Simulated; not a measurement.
# Te4PbIn3, LDA: a self-consistent calculation at fixed positions

Program: an electronic-structure code (development build), plane waves with its own PAW datasets. The cell is a crystal's, with a point defect. It was generated, and needn't be a real material.

## Input

Lengths are in Å, energies in eV and positions fractional. Keys for the starting density, mixing and convergence are left out.

```yaml
crystal:
  lattice:
    - [6.540597, 3.685456, -0.093037]
    - [-2.186358, 3.696125, 0.106127]
    - [1.97008, 1.365744, 8.892055]
  atoms:
    - { symbol: Te, position: [0.384742, 0.030191, 0.850282] }
    - { symbol: Te, position: [0.881758, 0.485602, 0.856474] }
    - { symbol: Te, position: [0.191203, 0.990207, 0.483945] }
    - { symbol: Te, position: [0.678524, 0.505701, 0.503321] }
    - { symbol: Pb, position: [0.976806, 0.982498, 0.984425] }
    - { symbol: In, position: [0.523531, 0.51126, 0.00584] }
    - { symbol: In, position: [0.413644, 0.506543, 0.329701] }
    - { symbol: In, position: [0.872939, 0.988505, 0.357779] }
kpoints:
  mp_grid: { grid: [3, 4, 2], shift: [0.5, 0.0, 0.5] }
magnetization:
  spin_polarized: false
scf:
  occupations: { method: fermi_dirac, width: 0.0599 }
  lower_state_search: "off"
hamiltonian:
  pseudopotentials: { kind: paw }
  xc: lda
basis:
  ecutwfc: 420
```

## Result

- Free energy: -55282.6778 eV per cell, -6910.3347 eV per atom (its zero depends on the PAW datasets)
- Energy extrapolated to zero smearing: -55282.6640 eV per cell
- Valence electrons: 117
- k-points at the start of the run: 12
- Spin: not polarised

Electrons near each atom are the smooth valence density's integral over a sphere (radii in Å: Te 1.40, Pb 1.40, In 1.40). The spheres may overlap, only waves up to 11 Å⁻¹ are summed, and the values aren't ionic charges.

| Atom | Electrons |
|---|---|
| Te 1 | 14.07 |
| Te 2 | 14.31 |
| Te 3 | 14.10 |
| Te 4 | 14.17 |
| Pb 5 | 12.20 |
| In 6 | 11.47 |
| In 7 | 11.45 |
| In 8 | 11.48 |

Long-wave Fourier components of the smooth valence density, as its integral over the cell times exp(-iG·r), in electrons:

| h k l | d, Å | Re | Im |
|---|---|---|---|
| 0 0 1 | 8.913 | -0.24 | 3.42 |
| 1 0 0 | 7.271 | -2.37 | 5.51 |
| 1 0 1 | 6.477 | 1.12 | 4.73 |
| 1 0 -1 | 5.053 | 1.71 | -0.86 |
| 0 0 2 | 4.456 | 30.0 | 44.5 |
| 1 0 2 | 4.306 | 2.58 | 7.75 |
| 0 1 0 | 4.289 | 0.10 | 0.69 |
| 0 1 1 | 3.942 | 1.85 | -1.05 |
| 0 1 -1 | 3.793 | -4.84 | -2.78 |
| 1 -1 0 | 3.749 | 25.1 | -25.6 |
| 2 0 1 | 3.703 | 27.0 | 19.7 |
| 1 1 0 | 3.642 | 22.7 | -22.4 |
| 2 0 0 | 3.636 | 8.14 | 22.4 |
| 1 1 1 | 3.587 | 9.40 | -18.5 |

This state isn't known to be the ground state.
